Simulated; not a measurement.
# Si4O8, a composed functional: a self-consistent calculation at fixed positions

Program: an electronic-structure code (development build), plane waves with its own PAW datasets. The cell matches entry 9006306 of the Crystallography Open Database, at 1.034 times its volume per atom.

## Input

Lengths are in Å, energies in eV and positions fractional. Keys for the starting density, mixing and convergence are left out.

```yaml
crystal:
  lattice:
    - [4.20760301, 0.0, 0.0]
    - [0.0, 4.17615091, 0.0]
    - [-1.48026113, 0.0, 7.35768737]
  atoms:
    - { symbol: Si, position: [0.18244, 0.0, 0.69651] }
    - { symbol: Si, position: [0.81756, 0.0, 0.30349] }
    - { symbol: Si, position: [0.38098, 0.58564, 0.17797] }
    - { symbol: Si, position: [0.61902, 0.58564, 0.82203] }
    - { symbol: O, position: [0.02399, 0.752, 0.18927] }
    - { symbol: O, position: [0.97601, 0.752, 0.81073] }
    - { symbol: O, position: [0.5, 0.73859, 0.0] }
    - { symbol: O, position: [0.38562, 0.71473, 0.64074] }
    - { symbol: O, position: [0.61438, 0.71473, 0.35926] }
    - { symbol: O, position: [0.0, 0.15907, 0.5] }
    - { symbol: O, position: [0.48963, 0.20196, 0.18802] }
    - { symbol: O, position: [0.51037, 0.20196, 0.81198] }
kpoints:
  mp_grid: { grid: [5, 4, 3], shift: [0.0, 0.0, 0.0] }
magnetization:
  spin_polarized: false
scf:
  occupations: { method: cold, width: 0.1912 }
  lower_state_search: "off"
hamiltonian:
  pseudopotentials: { kind: paw }
  xc: { exchange: b88, correlation: pbe }
basis:
  ecutwfc: 420
```

## Result

- Free energy: -7109.8466 eV per cell, -592.4872 eV per atom (its zero depends on the PAW datasets)
- Energy extrapolated to zero smearing: -7109.8466 eV per cell
- Valence electrons: 64
- k-points at the start of the run: 24
- Spin: not polarised

Electrons near each atom are the smooth valence density's integral over a sphere (radii in Å: Si 1.40, O 0.95). The spheres may overlap, only waves up to 11 Å⁻¹ are summed, and the values aren't ionic charges.

| Atom | Electrons |
|---|---|
| Si 1 | 6.76 |
| Si 2 | 6.76 |
| Si 3 | 6.93 |
| Si 4 | 6.93 |
| O 5 | 5.91 |
| O 6 | 5.91 |
| O 7 | 5.99 |
| O 8 | 6.07 |
| O 9 | 6.07 |
| O 10 | 5.91 |
| O 11 | 5.91 |
| O 12 | 5.91 |

Long-wave Fourier components of the smooth valence density, as its integral over the cell times exp(-iG·r), in electrons:

| h k l | d, Å | Re | Im |
|---|---|---|---|
| 0 0 1 | 7.358 | 1.91 | 0.00 |
| 0 1 0 | 4.176 | 3.90 | 13.8 |
| 1 0 0 | 4.125 | -9.49 | 0.00 |
| 1 0 -1 | 3.945 | -11.1 | 0.00 |
| 0 0 2 | 3.679 | -10.2 | 0.00 |
| 0 1 1 | 3.632 | -2.36 | 3.74 |
| 0 1 -1 | 3.632 | -2.36 | 3.74 |
| 1 0 1 | 3.329 | -2.56 | 0.00 |
| 1 0 -2 | 3.062 | 11.1 | 0.00 |
| 1 1 0 | 2.935 | 3.45 | 2.05 |
| 1 -1 0 | 2.935 | 3.45 | -2.05 |
| 1 1 -1 | 2.868 | -4.38 | 6.42 |
| 1 -1 -1 | 2.868 | -4.38 | -6.42 |
| 0 1 2 | 2.760 | 0.24 | -2.02 |

This state isn't known to be the ground state.
